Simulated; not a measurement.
# H3, r2SCAN: a self-consistent calculation at fixed positions

Program: an electronic-structure code (development build), plane waves with its own PAW datasets. The cell is a known structure type with other elements put in, at an estimated volume, with no exact symmetry. It was generated, and needn't be a real material.

## Input

Lengths are in Å, energies in eV and positions fractional. Keys for the starting density, mixing and convergence are left out.

```yaml
crystal:
  lattice:
    - [2.61172311, -0.04538847, 0.02207295]
    - [-1.34516862, 2.40940181, 0.02233588]
    - [0.02935886, 0.05125313, 3.6361117]
  atoms:
    - { symbol: H, position: [0.232032, 0.009935, 0.309841] }
    - { symbol: H, position: [0.977203, 0.217359, 0.67923] }
    - { symbol: H, position: [0.714061, 0.733784, 0.008089] }
kpoints:
  mp_grid: { grid: [8, 7, 5], shift: [0.5, 0.5, 0.5] }
magnetization:
  spin_polarized: false
scf:
  occupations: { method: fermi_dirac, width: 0.0338 }
  lower_state_search: "off"
hamiltonian:
  pseudopotentials: { kind: paw }
  xc: r2scan
basis:
  ecutwfc: 500
```

## Result

- Free energy: -43.1436 eV per cell, -14.3812 eV per atom (its zero depends on the PAW datasets)
- Energy extrapolated to zero smearing: -43.1426 eV per cell
- Valence electrons: 3
- k-points at the start of the run: 140
- Spin: not polarised

Electrons near each atom are the smooth valence density's integral over a sphere (radii in Å: H 0.66). The spheres may overlap, only waves up to 11 Å⁻¹ are summed, and the values aren't ionic charges.

| Atom | Electrons |
|---|---|
| H 1 | 0.43 |
| H 2 | 0.43 |
| H 3 | 0.44 |

Long-wave Fourier components of the smooth valence density, as its integral over the cell times exp(-iG·r), in electrons:

| h k l | d, Å | Re | Im |
|---|---|---|---|
| 0 0 1 | 3.635 | 0.13 | -0.05 |
| 0 1 0 | 2.385 | 0.55 | 0.00 |
| 1 -1 0 | 2.324 | 0.59 | 0.07 |
| 1 0 0 | 2.258 | 0.43 | 0.07 |
| 0 1 1 | 2.021 | 0.13 | 0.26 |
| 0 1 -1 | 1.968 | -0.40 | 0.63 |
| 1 -1 1 | 1.959 | -0.29 | -0.03 |
| 1 -1 -1 | 1.956 | 0.77 | 0.06 |
| 1 0 1 | 1.943 | -0.47 | 0.58 |
| 1 0 -1 | 1.894 | 0.11 | 0.17 |
| 0 0 2 | 1.817 | -0.09 | -0.05 |
| 0 1 2 | 1.466 | -0.23 | 0.32 |
| 1 0 2 | 1.436 | -0.01 | 0.13 |
| 1 -1 2 | 1.433 | 0.31 | 0.02 |

This state isn't known to be the ground state.
